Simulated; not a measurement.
# Sb2Te4Sn, a composed functional: a self-consistent calculation at fixed positions

Program: an electronic-structure code (development build), plane waves with its own PAW datasets. The cell is a known structure type with other elements put in, at an estimated volume, with no exact symmetry. It was generated, and needn't be a real material.

## Input

Lengths are in Å, energies in eV and positions fractional. Keys for the starting density, mixing and convergence are left out.

```yaml
crystal:
  lattice:
    - [4.26630167, 0.14508969, 0.03960604]
    - [-2.00749923, 3.7858092, -0.04478807]
    - [-1.96353589, 1.12052838, 14.10700668]
  atoms:
    - { symbol: Sb, position: [0.465773, 0.662261, 0.290645] }
    - { symbol: Sb, position: [0.581051, 0.417924, 0.70588] }
    - { symbol: Te, position: [0.131411, 0.839534, 0.448832] }
    - { symbol: Te, position: [0.789499, 0.124327, 0.562249] }
    - { symbol: Sn, position: [0.02681, 0.013217, 0.00074] }
    - { symbol: Te, position: [0.264513, 0.667089, 0.852167] }
    - { symbol: Te, position: [0.742207, 0.283727, 0.140437] }
kpoints:
  mp_grid: { grid: [5, 5, 2], shift: [0.5, 0.0, 0.0] }
magnetization:
  spin_polarized: false
scf:
  occupations: { method: fermi_dirac }
  lower_state_search: "off"
hamiltonian:
  pseudopotentials: { kind: paw }
  xc: { exchange: r2scan, correlation: pbesol }
basis:
  ecutwfc: 500
```

## Result

- Free energy: -47080.7032 eV per cell, -6725.8147 eV per atom (its zero depends on the PAW datasets)
- Energy extrapolated to zero smearing: -47080.6704 eV per cell
- Valence electrons: 108
- k-points at the start of the run: 26
- Spin: not polarised

Electrons near each atom are the smooth valence density's integral over a sphere (radii in Å: Sb 1.40, Te 1.40, Sn 1.40). The spheres may overlap, only waves up to 11 Å⁻¹ are summed, and the values aren't ionic charges.

| Atom | Electrons |
|---|---|
| Sb 1 | 12.81 |
| Sb 2 | 12.85 |
| Te 3 | 14.03 |
| Te 4 | 14.06 |
| Sn 5 | 11.98 |
| Te 6 | 14.03 |
| Te 7 | 14.03 |

Long-wave Fourier components of the smooth valence density, as its integral over the cell times exp(-iG·r), in electrons:

| h k l | d, Å | Re | Im |
|---|---|---|---|
| 0 0 1 | 14.132 | -4.01 | 1.31 |
| 0 0 2 | 7.066 | 4.12 | -2.39 |
| 0 0 3 | 4.711 | -7.28 | 0.04 |
| 0 1 0 | 3.841 | 1.01 | 3.28 |
| 1 0 0 | 3.825 | -1.02 | 3.86 |
| 0 1 1 | 3.780 | -1.09 | -9.37 |
| 1 0 -1 | 3.769 | 0.06 | -3.49 |
| 0 1 -1 | 3.636 | -7.40 | 0.50 |
| 1 0 1 | 3.620 | 7.40 | -4.76 |
| 1 -1 -1 | 3.606 | -0.75 | 0.84 |
| 1 -1 0 | 3.588 | -9.64 | 2.39 |
| 0 0 4 | 3.533 | 2.81 | -1.91 |
| 0 1 2 | 3.488 | -3.63 | -5.53 |
| 1 0 -2 | 3.482 | -3.28 | -3.59 |

This state isn't known to be the ground state.
